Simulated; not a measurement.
# CrF6CoAlAsO4, PBE: a self-consistent calculation at fixed positions

Program: an electronic-structure code (development build), plane waves with its own PAW datasets. The cell is a stack of two films. It was generated, and needn't be a real material.

## Input

Lengths are in Å, energies in eV and positions fractional. Keys for the starting density, mixing and convergence are left out.

```yaml
crystal:
  lattice:
    - [5.15237, 0.00318, -0.116079]
    - [-2.434087, -4.337063, 0.00248]
    - [-0.19897, 0.104113, 8.767986]
  atoms:
    - { symbol: Cr, position: [0.334643, 0.490773, 0.153728] }
    - { symbol: F, position: [0.038872, 0.22239, 0.284447] }
    - { symbol: F, position: [0.145791, 0.692928, 0.083449] }
    - { symbol: F, position: [0.917687, 0.587341, 0.47248] }
    - { symbol: F, position: [0.679445, 0.769348, 0.009661] }
    - { symbol: F, position: [0.564125, 0.346084, 0.217265] }
    - { symbol: F, position: [0.44376, 0.75544, 0.315815] }
    - { symbol: Co, position: [0.669353, 0.16835, 0.392843] }
    - { symbol: Al, position: [0.157903, 0.450792, 0.697931] }
    - { symbol: As, position: [0.443387, 0.08503, 0.606124] }
    - { symbol: O, position: [0.405616, 0.717854, 0.850263] }
    - { symbol: O, position: [0.724428, 0.342179, 0.765142] }
    - { symbol: O, position: [0.98104, 0.946671, 0.652694] }
    - { symbol: O, position: [0.001205, 0.952782, 0.962502] }
kpoints:
  mp_grid: { grid: [4, 4, 2], shift: [0.0, 0.5, 0.5] }
magnetization:
  spin_polarized: false
scf:
  occupations: { method: fermi_dirac }
  lower_state_search: "off"
hamiltonian:
  pseudopotentials: { kind: paw }
  xc: pbe
basis:
  ecutwfc: 420
```

## Result

- Free energy: -21001.7406 eV per cell, -1500.1243 eV per atom (its zero depends on the PAW datasets)
- Energy extrapolated to zero smearing: -21001.5228 eV per cell
- Valence electrons: 115
- k-points at the start of the run: 16
- Spin: not polarised

Electrons near each atom are the smooth valence density's integral over a sphere (radii in Å: Cr 1.40, F 0.96, Co 1.39, Al 1.40, As 1.40, O 0.95). The spheres may overlap, only waves up to 11 Å⁻¹ are summed, and the values aren't ionic charges.

| Atom | Electrons |
|---|---|
| Cr 1 | 14.62 |
| F 2 | 6.69 |
| F 3 | 6.65 |
| F 4 | 6.63 |
| F 5 | 6.62 |
| F 6 | 6.75 |
| F 7 | 6.74 |
| Co 8 | 16.96 |
| Al 9 | 2.12 |
| As 10 | 14.07 |
| O 11 | 5.45 |
| O 12 | 5.48 |
| O 13 | 5.34 |
| O 14 | 5.30 |

Long-wave Fourier components of the smooth valence density, as its integral over the cell times exp(-iG·r), in electrons:

| h k l | d, Å | Re | Im |
|---|---|---|---|
| 0 0 1 | 8.759 | -7.60 | -17.8 |
| 1 0 0 | 4.487 | -16.9 | 3.27 |
| 0 0 2 | 4.380 | -3.38 | -4.31 |
| 1 -1 0 | 4.365 | -14.5 | 0.97 |
| 0 1 0 | 4.335 | 2.20 | -5.35 |
| 1 0 -1 | 4.079 | 7.93 | -19.1 |
| 1 -1 -1 | 3.948 | 7.78 | 15.0 |
| 0 1 -1 | 3.922 | -7.78 | 7.06 |
| 1 0 1 | 3.913 | 2.61 | -7.33 |
| 1 -1 1 | 3.868 | 39.2 | 16.0 |
| 0 1 1 | 3.849 | -21.9 | 37.1 |
| 1 0 -2 | 3.217 | 30.8 | 5.95 |
| 1 -1 -2 | 3.132 | 8.72 | 3.54 |
| 0 1 -2 | 3.119 | 6.29 | 10.5 |

This state isn't known to be the ground state.
